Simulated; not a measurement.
# Ge2N10Li2Ta2, a composed functional: a self-consistent calculation at fixed positions

Program: an electronic-structure code (development build), plane waves with its own PAW datasets. The cell is a known structure type with other elements put in, then strained and with its atoms displaced. It was generated, and needn't be a real material.

## Input

Lengths are in Å, energies in eV and positions fractional. Keys for the starting density, mixing and convergence are left out.

```yaml
crystal:
  lattice:
    - [3.880896, 4.166024, -0.049489]
    - [3.854002, -4.14092, -0.010066]
    - [3.825769, 0.043926, -6.741355]
  atoms:
    - { symbol: Ge, position: [0.348913, 0.633649, 0.756078] }
    - { symbol: Ge, position: [0.638038, 0.35211, 0.249362] }
    - { symbol: "N", position: [0.707696, 0.694964, 0.647373] }
    - { symbol: "N", position: [0.305964, 0.301959, 0.851085] }
    - { symbol: "N", position: [0.31176, 0.314645, 0.334078] }
    - { symbol: "N", position: [0.679655, 0.687594, 0.16298] }
    - { symbol: "N", position: [0.241489, 0.759172, 0.939691] }
    - { symbol: "N", position: [0.22444, 0.744479, 0.566661] }
    - { symbol: "N", position: [0.758767, 0.226831, 0.073255] }
    - { symbol: "N", position: [0.77317, 0.241977, 0.443826] }
    - { symbol: "N", position: [0.067749, 0.938541, 0.242763] }
    - { symbol: "N", position: [0.926873, 0.062348, 0.758144] }
    - { symbol: Li, position: [0.29151, 0.701372, 0.255414] }
    - { symbol: Li, position: [0.705912, 0.30287, 0.74979] }
    - { symbol: Ta, position: [0.991496, 0.99191, 0.012483] }
    - { symbol: Ta, position: [0.999794, 0.000589, 0.505626] }
kpoints:
  mp_grid: { grid: [4, 4, 3], shift: [0.0, 0.0, 0.0] }
magnetization:
  spin_polarized: false
scf:
  occupations: { method: methfessel_paxton, width: 0.2025 }
  lower_state_search: "off"
hamiltonian:
  pseudopotentials: { kind: paw }
  xc:
    exchange: { pbe: { weight: 1.0, kappa: 0.73, mu: 0.2676 } }
    correlation: lyp
basis:
  ecutwfc: 420
```

## Result

- Free energy: -32868.7021 eV per cell, -2054.2939 eV per atom (its zero depends on the PAW datasets)
- Energy extrapolated to zero smearing: -32868.6971 eV per cell
- Valence electrons: 110
- k-points at the start of the run: 26
- Spin: not polarised

Electrons near each atom are the smooth valence density's integral over a sphere (radii in Å: Ge 1.40, N 1.02, Li 1.40, Ta 1.40). The spheres may overlap, only waves up to 11 Å⁻¹ are summed, and the values aren't ionic charges.

| Atom | Electrons |
|---|---|
| Ge 1 | 14.75 |
| Ge 2 | 15.02 |
| N 3 | 4.77 |
| N 4 | 4.85 |
| N 5 | 4.88 |
| N 6 | 4.84 |
| N 7 | 4.85 |
| N 8 | 4.81 |
| N 9 | 4.95 |
| N 10 | 4.77 |
| N 11 | 4.85 |
| N 12 | 4.79 |
| Li 13 | 3.22 |
| Li 14 | 3.18 |
| Ta 15 | 11.89 |
| Ta 16 | 11.79 |

Long-wave Fourier components of the smooth valence density, as its integral over the cell times exp(-iG·r), in electrons:

| h k l | d, Å | Re | Im |
|---|---|---|---|
| 0 0 1 | 6.712 | 0.80 | -1.09 |
| 1 0 1 | 5.244 | 16.0 | 0.33 |
| 1 0 0 | 5.216 | 7.44 | 0.09 |
| 0 1 0 | 5.212 | 6.00 | -0.19 |
| 0 1 1 | 5.192 | -16.4 | -0.80 |
| 1 -1 0 | 4.153 | 14.5 | 0.64 |
| 1 1 1 | 3.868 | -0.37 | -0.14 |
| 1 -1 1 | 3.547 | -21.7 | -0.23 |
| 1 0 2 | 3.527 | 39.3 | -1.48 |
| 1 -1 -1 | 3.517 | 22.2 | 1.30 |
| 0 1 -1 | 3.515 | 15.9 | 0.96 |
| 1 0 -1 | 3.502 | -15.8 | -1.85 |
| 0 1 2 | 3.497 | 37.1 | -0.95 |
| 0 0 2 | 3.356 | -12.5 | -1.66 |

This state isn't known to be the ground state.
